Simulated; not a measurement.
# Gd2In3P4, r2SCAN: a self-consistent calculation at fixed positions

Program: an electronic-structure code (development build), plane waves with its own PAW datasets. The cell is a crystal's, with a point defect. It was generated, and needn't be a real material.

## Input

Lengths are in Å, energies in eV and positions fractional. Keys for the starting density, mixing and convergence are left out.

```yaml
crystal:
  lattice:
    - [4.016207, -0.056725, -0.005963]
    - [-2.057229, 3.535921, -0.01676]
    - [-0.025697, -0.098234, 17.234653]
  atoms:
    - { symbol: Gd, position: [0.001167, 0.013048, 0.998558] }
    - { symbol: Gd, position: [0.031645, 0.059549, 0.498514] }
    - { symbol: In, position: [0.709762, 0.319907, 0.170223] }
    - { symbol: In, position: [0.634056, 0.292404, 0.319346] }
    - { symbol: In, position: [0.333423, 0.635448, 0.831539] }
    - { symbol: P, position: [0.297824, 0.643042, 0.110734] }
    - { symbol: P, position: [0.664763, 0.33811, 0.598418] }
    - { symbol: P, position: [0.324267, 0.707601, 0.408454] }
    - { symbol: P, position: [0.636997, 0.296428, 0.89546] }
kpoints:
  mp_grid: { grid: [5, 5, 1], shift: [0.5, 0.0, 0.0] }
magnetization:
  spin_polarized: false
scf:
  occupations: { method: fermi_dirac, width: 0.0279 }
  lower_state_search: standard
hamiltonian:
  pseudopotentials: { kind: paw }
  xc: r2scan
basis:
  ecutwfc: 500
```

## Result

- Free energy: -38552.3593 eV per cell, -4283.5955 eV per atom (its zero depends on the PAW datasets)
- Energy extrapolated to zero smearing: -38552.3484 eV per cell
- Valence electrons: 95
- k-points at the start of the run: 13
- Spin: not polarised

Electrons near each atom are the smooth valence density's integral over a sphere (radii in Å: Gd 1.40, In 1.40, P 1.39). The spheres may overlap, only waves up to 11 Å⁻¹ are summed, and the values aren't ionic charges.

| Atom | Electrons |
|---|---|
| Gd 1 | 15.87 |
| Gd 2 | 15.87 |
| In 3 | 11.70 |
| In 4 | 11.46 |
| In 5 | 11.47 |
| P 6 | 4.74 |
| P 7 | 4.13 |
| P 8 | 4.57 |
| P 9 | 4.65 |

Long-wave Fourier components of the smooth valence density, as its integral over the cell times exp(-iG·r), in electrons:

| h k l | d, Å | Re | Im |
|---|---|---|---|
| 0 0 1 | 17.234 | 6.47 | -11.5 |
| 0 0 2 | 8.617 | 17.9 | 9.60 |
| 0 0 3 | 5.745 | -12.8 | 3.29 |
| 0 0 4 | 4.308 | 6.59 | -7.34 |
| 1 -1 0 | 3.527 | 3.79 | -2.13 |
| 0 1 0 | 3.506 | 7.13 | -14.9 |
| 1 -1 1 | 3.458 | -15.6 | 11.4 |
| 1 -1 -1 | 3.454 | 11.6 | -4.54 |
| 0 0 5 | 3.447 | 2.65 | 4.48 |
| 0 1 -1 | 3.444 | 11.8 | 4.93 |
| 1 0 0 | 3.443 | 6.66 | 4.09 |
| 0 1 1 | 3.428 | -17.5 | 6.01 |
| 1 0 -1 | 3.381 | -14.6 | -2.94 |
| 1 0 1 | 3.371 | 13.9 | 2.38 |

This state isn't known to be the ground state.
